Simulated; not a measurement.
# Rh2Te2, a composed functional: a self-consistent calculation at fixed positions

Program: an electronic-structure code (development build), plane waves with its own PAW datasets. The cell is a known structure type with other elements put in, at an estimated volume. It was generated, and needn't be a real material.

## Input

Lengths are in Å, energies in eV and positions fractional. Keys for the starting density, mixing and convergence are left out.

```yaml
crystal:
  lattice:
    - [2.006503, 3.475361, 0.0]
    - [-2.006503, 3.475361, 0.0]
    - [0.0, 0.0, 5.535182]
  atoms:
    - { symbol: Rh, position: [0.0, 0.0, 0.0] }
    - { symbol: Rh, position: [0.0, 0.0, 0.5] }
    - { symbol: Te, position: [0.33333, 0.33334, 0.25] }
    - { symbol: Te, position: [0.66666, 0.66667, 0.75] }
kpoints:
  mp_grid: { grid: [5, 5, 3], shift: [0.0, 0.0, 0.0] }
magnetization:
  spin_polarized: false
scf:
  occupations: { method: fermi_dirac }
  lower_state_search: "off"
hamiltonian:
  pseudopotentials: { kind: paw }
  xc: { exchange: { b88: 0.13, rpbe: 0.87 }, correlation: vwn5 }
basis:
  ecutwfc: 420
```

## Result

- Free energy: -27025.6580 eV per cell, -6756.4145 eV per atom (its zero depends on the PAW datasets)
- Energy extrapolated to zero smearing: -27025.6060 eV per cell
- Valence electrons: 66
- k-points at the start of the run: 10
- Spin: not polarised

Electrons near each atom are the smooth valence density's integral over a sphere (radii in Å: Rh 1.40, Te 1.40). The spheres may overlap, only waves up to 11 Å⁻¹ are summed, and the values aren't ionic charges.

| Atom | Electrons |
|---|---|
| Rh 1 | 16.50 |
| Rh 2 | 16.50 |
| Te 3 | 14.29 |
| Te 4 | 14.29 |

Long-wave Fourier components of the smooth valence density, as its integral over the cell times exp(-iG·r), in electrons:

| h k l | d, Å | Re | Im |
|---|---|---|---|
| 0 1 0 | 3.475 | 13.5 | 0.00 |
| 1 0 0 | 3.475 | 13.5 | 0.00 |
| 1 1 0 | 3.475 | 13.5 | 0.00 |
| 0 1 1 | 2.943 | -16.0 | 0.00 |
| 0 1 -1 | 2.943 | 16.0 | 0.00 |
| 1 0 1 | 2.943 | -16.0 | 0.00 |
| 1 0 -1 | 2.943 | 16.0 | 0.00 |
| 1 1 1 | 2.943 | 16.0 | 0.00 |
| 1 1 -1 | 2.943 | -16.0 | 0.00 |
| 0 0 2 | 2.768 | 2.76 | 0.00 |
| 0 1 2 | 2.165 | 21.7 | 0.00 |
| 0 1 -2 | 2.165 | 21.7 | 0.00 |
| 1 0 2 | 2.165 | 21.7 | 0.00 |
| 1 0 -2 | 2.165 | 21.7 | 0.00 |

This state isn't known to be the ground state.
